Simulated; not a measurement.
# Pb4Br4F4Hf, a composed functional: a self-consistent calculation at fixed positions

Program: an electronic-structure code (development build), plane waves with its own PAW datasets. The cell is a crystal's, with a point defect. It was generated, and needn't be a real material.

## Input

Lengths are in Å, energies in eV and positions fractional. Keys for the starting density, mixing and convergence are left out.

```yaml
crystal:
  lattice:
    - [8.394426, 0.104337, -0.033984]
    - [0.052169, 4.217311, -0.008271]
    - [4.166359, 0.03715, 7.688973]
  atoms:
    - { symbol: Pb, position: [0.403468, 0.501728, 0.194501] }
    - { symbol: Pb, position: [0.89815, 0.492975, 0.197953] }
    - { symbol: Pb, position: [0.348724, 0.003883, 0.812176] }
    - { symbol: Pb, position: [0.847977, 0.998123, 0.806044] }
    - { symbol: Br, position: [0.168438, 0.482732, 0.655494] }
    - { symbol: Br, position: [0.680826, 0.493543, 0.64608] }
    - { symbol: Br, position: [0.07127, 0.994773, 0.349875] }
    - { symbol: Br, position: [0.569158, 0.998855, 0.349617] }
    - { symbol: F, position: [0.254173, 0.510266, 0.999862] }
    - { symbol: F, position: [0.749195, 0.49292, 0.004979] }
    - { symbol: F, position: [0.002273, 0.00491, 0.002667] }
    - { symbol: F, position: [0.503762, 0.987612, 0.996274] }
    - { symbol: Hf, position: [0.743347, 0.963432, 0.49261] }
kpoints:
  mp_grid: { grid: [3, 4, 3], shift: [0.0, 0.0, 0.0] }
magnetization:
  spin_polarized: false
scf:
  occupations: { method: fermi_dirac, width: 0.0271 }
  lower_state_search: "off"
hamiltonian:
  pseudopotentials: { kind: paw }
  xc: { exchange: r2scan, correlation: pbe }
basis:
  ecutwfc: 500
```

## Result

- Free energy: -77820.4138 eV per cell, -5986.1857 eV per atom (its zero depends on the PAW datasets)
- Energy extrapolated to zero smearing: -77820.4078 eV per cell
- Valence electrons: 138
- k-points at the start of the run: 19
- Spin: not polarised

Electrons near each atom are the smooth valence density's integral over a sphere (radii in Å: Pb 1.40, Br 1.40, F 0.96, Hf 1.40). The spheres may overlap, only waves up to 11 Å⁻¹ are summed, and the values aren't ionic charges.

| Atom | Electrons |
|---|---|
| Pb 1 | 11.73 |
| Pb 2 | 11.88 |
| Pb 3 | 11.81 |
| Pb 4 | 11.80 |
| Br 5 | 6.11 |
| Br 6 | 6.51 |
| Br 7 | 6.29 |
| Br 8 | 6.35 |
| F 9 | 6.70 |
| F 10 | 6.70 |
| F 11 | 6.70 |
| F 12 | 6.71 |
| Hf 13 | 24.66 |

Long-wave Fourier components of the smooth valence density, as its integral over the cell times exp(-iG·r), in electrons:

| h k l | d, Å | Re | Im |
|---|---|---|---|
| 0 0 1 | 7.706 | 5.93 | -1.44 |
| 1 0 0 | 7.395 | -0.92 | 24.5 |
| 1 0 1 | 7.346 | 1.77 | -24.1 |
| 1 0 -1 | 4.397 | -1.17 | -21.8 |
| 1 0 2 | 4.366 | -2.53 | 19.7 |
| 0 1 0 | 4.216 | 20.5 | 4.24 |
| 2 0 1 | 4.196 | 20.8 | 3.14 |
| 0 0 2 | 3.853 | 11.3 | 2.47 |
| 0 1 -1 | 3.705 | -19.2 | -24.2 |
| 1 1 0 | 3.701 | -4.85 | 17.8 |
| 2 0 0 | 3.698 | -19.5 | 19.5 |
| 0 1 1 | 3.693 | -17.9 | 16.2 |
| 1 1 1 | 3.689 | 6.16 | -20.8 |
| 2 0 2 | 3.673 | -20.7 | -23.3 |

This state isn't known to be the ground state.
